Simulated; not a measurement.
# GeCoZn5, r2SCAN with spin-orbit coupling: a self-consistent calculation at fixed positions

Program: an electronic-structure code (development build), plane waves with its own PAW datasets. The cell is a known structure type with other elements put in, at an estimated volume. It was generated, and needn't be a real material.

## Input

Lengths are in Å, energies in eV and positions fractional. Keys for the starting density, mixing and convergence are left out.

```yaml
crystal:
  lattice:
    - [3.868138, 0.0, 0.0]
    - [0.0, 3.868138, 0.0]
    - [0.0, 0.0, 6.210253]
  atoms:
    - { symbol: Ge, position: [0.0, 0.0, 0.0] }
    - { symbol: Co, position: [0.0, 0.0, 0.5] }
    - { symbol: Zn, position: [0.5, 0.5, 0.0] }
    - { symbol: Zn, position: [0.5, 0.0, 0.30735] }
    - { symbol: Zn, position: [0.0, 0.5, 0.30735] }
    - { symbol: Zn, position: [0.5, 0.0, 0.69265] }
    - { symbol: Zn, position: [0.0, 0.5, 0.69265] }
kpoints:
  mp_grid: { grid: [5, 5, 3], shift: [0.0, 0.0, 0.0] }
magnetization:
  noncollinear: true
  spin_orbit: true
scf:
  occupations: { method: cold, width: 0.0358 }
hamiltonian:
  pseudopotentials: { kind: paw_fr }
  xc: r2scan
basis:
  ecutwfc: 500
```

## Result

- Free energy: -26045.1522 eV per cell, -3720.7360 eV per atom (its zero depends on the PAW datasets)
- Energy extrapolated to zero smearing: -26045.1521 eV per cell
- Valence electrons: 91
- k-points at the start of the run: 12
- Spin: spinor wavefunctions, with every site's spin moment under 0.01 μB

Electrons near each atom are the smooth valence density's integral over a sphere (radii in Å: Ge 1.40, Co 1.39, Zn 1.40). The spheres may overlap, only waves up to 11 Å⁻¹ are summed, and the values aren't ionic charges.

| Atom | Electrons |
|---|---|
| Ge 1 | 13.02 |
| Co 2 | 17.48 |
| Zn 3 | 11.40 |
| Zn 4 | 11.74 |
| Zn 5 | 11.74 |
| Zn 6 | 11.74 |
| Zn 7 | 11.74 |

Long-wave Fourier components of the smooth valence density, as its integral over the cell times exp(-iG·r), in electrons:

| h k l | d, Å | Re | Im |
|---|---|---|---|
| 0 0 1 | 6.210 | -7.74 | 0.00 |
| 0 1 0 | 3.868 | 15.6 | 0.00 |
| 1 0 0 | 3.868 | 15.6 | 0.00 |
| 0 1 1 | 3.283 | -12.0 | 0.00 |
| 0 1 -1 | 3.283 | -12.0 | 0.00 |
| 1 0 1 | 3.283 | -12.0 | 0.00 |
| 1 0 -1 | 3.283 | -12.0 | 0.00 |
| 0 0 2 | 3.105 | 5.62 | 0.00 |
| 1 1 0 | 2.735 | -2.77 | 0.00 |
| 1 -1 0 | 2.735 | -2.77 | 0.00 |
| 1 1 1 | 2.503 | 15.4 | 0.00 |
| 1 1 -1 | 2.503 | 15.4 | 0.00 |
| 1 -1 1 | 2.503 | 15.4 | 0.00 |
| 1 -1 -1 | 2.503 | 15.4 | 0.00 |

A later search on this cell and these settings reached a lower state, so the state above isn't the ground state.
